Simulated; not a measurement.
# La3S6Rb3, PBE: a self-consistent calculation at fixed positions

Program: an electronic-structure code (development build), plane waves with its own PAW datasets. The cell is a slab in vacuum. It was generated, and needn't be a real material.

## Input

Lengths are in Å, energies in eV and positions fractional. Keys for the starting density, mixing and convergence are left out.

```yaml
crystal:
  lattice:
    - [4.422234, 0.0, 0.0]
    - [-2.214206, 3.812846, 0.0]
    - [0.0, 0.0, 38.63813688]
  atoms:
    - { symbol: La, position: [0.297023, 0.727062, 0.32669076] }
    - { symbol: La, position: [0.96598, 0.117112, 0.532956] }
    - { symbol: La, position: [0.72522, 0.552958, 0.73528591] }
    - { symbol: S, position: [0.928996, 0.089038, 0.37511534] }
    - { symbol: S, position: [0.641553, 0.427367, 0.58364015] }
    - { symbol: S, position: [0.291334, 0.735498, 0.7800101] }
    - { symbol: S, position: [0.668737, 0.378299, 0.28486957] }
    - { symbol: S, position: [0.373203, 0.851417, 0.49081888] }
    - { symbol: S, position: [0.958872, 0.140477, 0.69956707] }
    - { symbol: Rb, position: [0.892498, 0.939145, 0.2199899] }
    - { symbol: Rb, position: [0.626118, 0.416281, 0.43071021] }
    - { symbol: Rb, position: [0.334116, 0.821169, 0.63777373] }
kpoints:
  mp_grid: { grid: [5, 5, 1], shift: [0.0, 0.0, 0.0] }
magnetization:
  spin_polarized: false
scf:
  occupations: { method: fermi_dirac, width: 0.1127 }
  lower_state_search: "off"
hamiltonian:
  pseudopotentials: { kind: paw }
  xc: pbe
efield:
  axis: 3
  dipole_correction: true
basis:
  ecutwfc: 420
```

## Result

- Free energy: -33983.5877 eV per cell, -2831.9656 eV per atom (its zero depends on the PAW datasets)
- Energy extrapolated to zero smearing: -33983.4926 eV per cell
- Valence electrons: 96
- k-points at the start of the run: 13
- Spin: not polarised

Electrons near each atom are the smooth valence density's integral over a sphere (radii in Å: La 1.40, S 1.32, Rb 1.40). The spheres may overlap, only waves up to 11 Å⁻¹ are summed, and the values aren't ionic charges.

| Atom | Electrons |
|---|---|
| La 1 | 8.06 |
| La 2 | 8.05 |
| La 3 | 8.18 |
| S 4 | 5.24 |
| S 5 | 5.22 |
| S 6 | 5.12 |
| S 7 | 5.29 |
| S 8 | 5.30 |
| S 9 | 5.38 |
| Rb 10 | 7.44 |
| Rb 11 | 7.47 |
| Rb 12 | 7.47 |

Long-wave Fourier components of the smooth valence density, as the integral over the cell of the density times exp(-iG·r), in electrons:

| h k l | d, Å | Re | Im |
|---|---|---|---|
| 0 0 1 | 38.638 | -46.3 | 1.86 |
| 0 0 2 | 19.319 | -17.5 | 0.04 |
| 0 0 3 | 12.879 | 8.71 | -2.20 |
| 0 0 4 | 9.659 | 15.3 | -3.01 |
| 0 0 5 | 7.728 | -3.70 | 10.2 |
| 0 0 6 | 6.440 | -4.53 | -5.34 |
| 0 0 7 | 5.520 | -3.97 | -5.43 |
| 0 0 8 | 4.830 | 1.03 | 2.44 |
| 0 0 9 | 4.293 | 4.84 | 11.1 |
| 0 0 10 | 3.864 | 1.38 | -13.1 |
| 1 -1 0 | 3.827 | -1.86 | -0.20 |
| 1 0 0 | 3.824 | -0.14 | 6.55 |
| 0 1 0 | 3.813 | 2.10 | 5.26 |
| 1 -1 1 | 3.808 | 3.88 | -3.67 |

This state isn't known to be the ground state.
